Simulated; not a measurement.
# Sb4Ce4Te4, PBE: a self-consistent calculation at fixed positions

Program: an electronic-structure code (development build), plane waves with its own PAW datasets. The cell is strained, with displaced atoms. It was generated, and needn't be a real material.

## Input

Lengths are in Å, energies in eV and positions fractional. Keys for the starting density, mixing and convergence are left out.

```yaml
crystal:
  lattice:
    - [19.463472, -0.173188, -0.2525]
    - [-0.039585, 4.39514, -0.022505]
    - [-0.057899, -0.022577, 4.438895]
  atoms:
    - { symbol: Sb, position: [0.508924, 0.72306, 0.233378] }
    - { symbol: Sb, position: [0.000796, 0.227737, 0.696038] }
    - { symbol: Sb, position: [0.002305, 0.784316, 0.264156] }
    - { symbol: Sb, position: [0.502295, 0.280743, 0.744563] }
    - { symbol: Ce, position: [0.360003, 0.214211, 0.325543] }
    - { symbol: Ce, position: [0.141561, 0.722559, 0.782469] }
    - { symbol: Ce, position: [0.859716, 0.204676, 0.220671] }
    - { symbol: Ce, position: [0.634086, 0.743567, 0.700532] }
    - { symbol: Te, position: [0.176965, 0.27896, 0.269356] }
    - { symbol: Te, position: [0.312365, 0.786195, 0.794748] }
    - { symbol: Te, position: [0.688512, 0.219813, 0.249261] }
    - { symbol: Te, position: [0.811796, 0.7351, 0.69233] }
kpoints:
  mp_grid: { grid: [1, 4, 4], shift: [0.5, 0.0, 0.5] }
magnetization:
  spin_polarized: false
scf:
  occupations: { method: fermi_dirac }
  lower_state_search: "off"
hamiltonian:
  pseudopotentials: { kind: paw }
  xc: pbe
basis:
  ecutwfc: 420
```

## Result

- Free energy: -80172.7985 eV per cell, -6681.0665 eV per atom (its zero depends on the PAW datasets)
- Energy extrapolated to zero smearing: -80172.2463 eV per cell
- Valence electrons: 172
- k-points at the start of the run: 8
- Spin: not polarised

Electrons near each atom are the smooth valence density's integral over a sphere (radii in Å: Sb 1.40, Ce 1.40, Te 1.40). The spheres may overlap, only waves up to 11 Å⁻¹ are summed, and the values aren't ionic charges.

| Atom | Electrons |
|---|---|
| Sb 1 | 13.10 |
| Sb 2 | 13.11 |
| Sb 3 | 13.12 |
| Sb 4 | 13.10 |
| Ce 5 | 9.27 |
| Ce 6 | 9.29 |
| Ce 7 | 9.25 |
| Ce 8 | 9.28 |
| Te 9 | 14.21 |
| Te 10 | 14.22 |
| Te 11 | 14.17 |
| Te 12 | 14.18 |

Long-wave Fourier components of the smooth valence density, as the integral over the cell of the density times exp(-iG·r), in electrons:

| h k l | d, Å | Re | Im |
|---|---|---|---|
| 1 0 0 | 19.456 | 0.58 | 0.91 |
| 2 0 0 | 9.728 | 7.42 | -3.94 |
| 3 0 0 | 6.485 | -1.41 | 0.05 |
| 4 0 0 | 4.864 | 14.7 | -5.60 |
| 0 0 1 | 4.438 | -9.24 | -1.26 |
| 0 1 0 | 4.394 | 3.79 | 0.37 |
| 1 0 -1 | 4.351 | -5.77 | -2.74 |
| 1 -1 0 | 4.303 | 4.60 | 2.58 |
| 1 0 1 | 4.302 | -1.81 | -7.01 |
| 1 1 0 | 4.270 | 4.17 | 0.24 |
| 2 0 -1 | 4.078 | 6.76 | -0.24 |
| 2 -1 0 | 4.032 | 4.47 | 7.21 |
| 2 0 1 | 3.998 | -11.1 | -1.16 |
| 2 1 0 | 3.978 | -8.22 | 5.19 |

This state isn't known to be the ground state. Spin polarisation was switched off, and a magnetic state may lie much lower.
